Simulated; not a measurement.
# I6Zr, a composed functional: a self-consistent calculation at fixed positions

Program: an electronic-structure code (development build), plane waves with its own PAW datasets. The system is an isolated atom, molecule or cluster in a periodic box.

## Input

Lengths are in Å, energies in eV and positions fractional. Keys for the starting density, mixing and convergence are left out.

```yaml
crystal:
  lattice:
    - [12.624172, 0.0, 0.0]
    - [0.0, 12.575261, 0.0]
    - [0.0, 0.0, 12.356044]
  atoms:
    - { symbol: I, position: [0.313088539, 0.569932803, 0.424264239], spin: 0.1429 }
    - { symbol: I, position: [0.597058021, 0.66493641, 0.405533636], spin: 0.1429 }
    - { symbol: I, position: [0.472528778, 0.611079228, 0.682462759], spin: 0.1429 }
    - { symbol: I, position: [0.522201407, 0.385947202, 0.317537241], spin: 0.1429 }
    - { symbol: I, position: [0.392806042, 0.33506359, 0.585817814], spin: 0.1429 }
    - { symbol: I, position: [0.686911461, 0.42245298, 0.570610351], spin: 0.1429 }
    - { symbol: Zr, position: [0.49526162, 0.499048867, 0.497545292], spin: 0.1429 }
kpoints:
  mp_grid: { grid: [1, 1, 1], shift: [0.0, 0.0, 0.0] }
magnetization:
  spin_polarized: true
scf:
  occupations: { method: fermi_dirac }
hamiltonian:
  pseudopotentials: { kind: paw }
  xc:
    exchange: { pbe: { weight: 1.0, kappa: 0.634, mu: 0.168 } }
    correlation: pbe
basis:
  ecutwfc: 420
total_charge: -1
```

## Result

- Free energy: -48927.8746 eV per cell, -6989.6964 eV per atom (its zero depends on the PAW datasets)
- Energy extrapolated to zero smearing: -48927.7347 eV per cell
- Valence electrons: 115
- k-points at the start of the run: 1
- Spin: collinear, with every site's spin moment under 0.01 μB

Electrons near each atom are the smooth valence density's integral over a sphere (radii in Å: I 1.40, Zr 1.40). The spheres may overlap, only waves up to 11 Å⁻¹ are summed, and the values aren't ionic charges.

| Atom | Electrons |
|---|---|
| I 1 | 15.17 |
| I 2 | 15.14 |
| I 3 | 15.14 |
| I 4 | 15.15 |
| I 5 | 15.15 |
| I 6 | 15.12 |
| Zr 7 | 10.23 |

Long-wave Fourier components of the smooth valence density, as its integral over the cell times exp(-iG·r), in electrons:

| h k l | d, Å | Re | Im |
|---|---|---|---|
| 1 0 0 | 12.624 | -83.3 | -1.69 |
| 0 1 0 | 12.575 | -82.9 | -1.01 |
| 0 0 1 | 12.356 | -82.4 | -1.39 |
| 1 1 0 | 8.909 | 58.7 | 1.53 |
| 1 -1 0 | 8.909 | 58.8 | 1.38 |
| 1 0 1 | 8.830 | 57.9 | 2.58 |
| 1 0 -1 | 8.830 | 54.5 | -0.06 |
| 0 1 1 | 8.813 | 62.1 | 2.18 |
| 0 1 -1 | 8.813 | 57.7 | 0.37 |
| 1 1 1 | 7.227 | -31.9 | -1.67 |
| 1 1 -1 | 7.227 | -46.3 | -1.01 |
| 1 -1 1 | 7.227 | -41.8 | -1.77 |
| 1 -1 -1 | 7.227 | -39.2 | 0.35 |
| 2 0 0 | 6.312 | 25.6 | 2.06 |

This state isn't known to be the ground state.
